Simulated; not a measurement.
# Lu3O3, a composed functional: a self-consistent calculation at fixed positions

Program: an electronic-structure code (development build), plane waves with its own PAW datasets. The cell is a known structure type with other elements put in, at an estimated volume. It was generated, and needn't be a real material.

## Input

Lengths are in Å, energies in eV and positions fractional. Keys for the starting density, mixing and convergence are left out.

```yaml
crystal:
  lattice:
    - [4.710939, 0.0, 0.0]
    - [0.0, 4.710939, 0.0]
    - [0.0, 0.0, 4.710939]
  atoms:
    - { symbol: Lu, position: [0.0, 0.5, 0.5] }
    - { symbol: Lu, position: [0.5, 0.0, 0.5] }
    - { symbol: Lu, position: [0.5, 0.5, 0.0] }
    - { symbol: O, position: [0.5, 0.0, 0.0] }
    - { symbol: O, position: [0.0, 0.5, 0.0] }
    - { symbol: O, position: [0.0, 0.0, 0.5] }
kpoints:
  mp_grid: { grid: [4, 4, 4], shift: [0.0, 0.0, 0.0] }
magnetization:
  spin_polarized: false
scf:
  occupations: { method: gaussian, width: 0.2944 }
  lower_state_search: "off"
hamiltonian:
  pseudopotentials: { kind: paw }
  xc: { exchange: r2scan, correlation: pbe }
basis:
  ecutwfc: 500
```

## Result

- Free energy: -45937.9906 eV per cell, -7656.3318 eV per atom (its zero depends on the PAW datasets)
- Energy extrapolated to zero smearing: -45937.9006 eV per cell
- Valence electrons: 93
- k-points at the start of the run: 10
- Spin: not polarised

Electrons near each atom are the smooth valence density's integral over a sphere (radii in Å: Lu 1.40, O 0.95). The spheres may overlap, only waves up to 11 Å⁻¹ are summed, and the values aren't ionic charges.

| Atom | Electrons |
|---|---|
| Lu 1 | 22.90 |
| Lu 2 | 22.90 |
| Lu 3 | 22.90 |
| O 4 | 5.67 |
| O 5 | 5.67 |
| O 6 | 5.67 |

Long-wave Fourier components of the smooth valence density, as the integral over the cell of the density times exp(-iG·r), in electrons:

| h k l | d, Å | Re | Im |
|---|---|---|---|
| 0 0 1 | 4.711 | -15.4 | 0.00 |
| 0 1 0 | 4.711 | -15.4 | 0.00 |
| 1 0 0 | 4.711 | -15.4 | 0.00 |
| 0 1 1 | 3.331 | -22.8 | 0.00 |
| 0 1 -1 | 3.331 | -22.8 | 0.00 |
| 1 0 1 | 3.331 | -22.8 | 0.00 |
| 1 0 -1 | 3.331 | -22.8 | 0.00 |
| 1 1 0 | 3.331 | -22.8 | 0.00 |
| 1 -1 0 | 3.331 | -22.8 | 0.00 |
| 1 1 1 | 2.720 | 35.7 | 0.00 |
| 1 1 -1 | 2.720 | 35.7 | 0.00 |
| 1 -1 1 | 2.720 | 35.7 | 0.00 |
| 1 -1 -1 | 2.720 | 35.7 | 0.00 |
| 0 0 2 | 2.356 | 55.2 | 0.00 |

This state isn't known to be the ground state.
